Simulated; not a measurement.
# Au4Bi8, a composed functional: a self-consistent calculation at fixed positions

Program: an electronic-structure code (development build), plane waves with its own PAW datasets. The cell is a known structure type with other elements put in, then strained and with its atoms displaced. It was generated, and needn't be a real material.

## Input

Lengths are in Å, energies in eV and positions fractional. Keys for the starting density, mixing and convergence are left out.

```yaml
crystal:
  lattice:
    - [6.932486, -0.006352, 0.001465]
    - [-0.006352, 6.947397, 0.01699]
    - [0.001465, 0.01699, 6.863995]
  atoms:
    - { symbol: Au, position: [0.000709, 0.061072, 0.000432] }
    - { symbol: Au, position: [0.506403, 0.011148, 0.458451] }
    - { symbol: Au, position: [0.500948, 0.536102, 0.966676] }
    - { symbol: Au, position: [0.993175, 0.496581, 0.526918] }
    - { symbol: Bi, position: [0.402866, 0.372953, 0.350111] }
    - { symbol: Bi, position: [0.090833, 0.603465, 0.849541] }
    - { symbol: Bi, position: [0.886648, 0.14418, 0.618517] }
    - { symbol: Bi, position: [0.656449, 0.906062, 0.161918] }
    - { symbol: Bi, position: [0.618238, 0.631531, 0.618548] }
    - { symbol: Bi, position: [0.86248, 0.368904, 0.102372] }
    - { symbol: Bi, position: [0.134725, 0.861306, 0.381158] }
    - { symbol: Bi, position: [0.38852, 0.100811, 0.837819] }
kpoints:
  mp_grid: { grid: [3, 3, 3], shift: [0.5, 0.5, 0.5] }
magnetization:
  spin_polarized: false
scf:
  occupations: { method: fermi_dirac }
  lower_state_search: "off"
hamiltonian:
  pseudopotentials: { kind: paw }
  xc: { exchange: { rpw86: 0.22, pbe: 0.78 }, correlation: pbe }
basis:
  ecutwfc: 420
```

## Result

- Free energy: -151986.7725 eV per cell, -12665.5644 eV per atom (its zero depends on the PAW datasets)
- Energy extrapolated to zero smearing: -151986.6405 eV per cell
- Valence electrons: 196
- k-points at the start of the run: 14
- Spin: not polarised

Electrons near each atom are the smooth valence density's integral over a sphere (radii in Å: Au 1.40, Bi 1.40). The spheres may overlap, only waves up to 11 Å⁻¹ are summed, and the values aren't ionic charges.

| Atom | Electrons |
|---|---|
| Au 1 | 18.01 |
| Au 2 | 18.15 |
| Au 3 | 17.87 |
| Au 4 | 18.08 |
| Bi 5 | 12.83 |
| Bi 6 | 12.97 |
| Bi 7 | 12.88 |
| Bi 8 | 12.98 |
| Bi 9 | 12.90 |
| Bi 10 | 12.99 |
| Bi 11 | 12.80 |
| Bi 12 | 12.77 |

Long-wave Fourier components of the smooth valence density, as its integral over the cell times exp(-iG·r), in electrons:

| h k l | d, Å | Re | Im |
|---|---|---|---|
| 0 1 0 | 6.947 | -0.28 | -6.30 |
| 1 0 0 | 6.933 | 0.46 | 6.84 |
| 0 0 1 | 6.864 | -4.13 | 2.99 |
| 1 -1 0 | 4.912 | -6.49 | 6.32 |
| 1 1 0 | 4.903 | -1.47 | -7.91 |
| 0 1 1 | 4.895 | -2.71 | -16.9 |
| 1 0 1 | 4.879 | 6.62 | 9.39 |
| 1 0 -1 | 4.877 | 0.24 | -5.04 |
| 0 1 -1 | 4.871 | -1.26 | 6.79 |
| 1 -1 -1 | 4.000 | 26.8 | 9.36 |
| 1 1 1 | 3.997 | 35.4 | -8.73 |
| 1 -1 1 | 3.988 | 28.6 | 8.32 |
| 1 1 -1 | 3.982 | 19.8 | -5.75 |
| 0 2 0 | 3.474 | 50.6 | -15.9 |

This state isn't known to be the ground state.
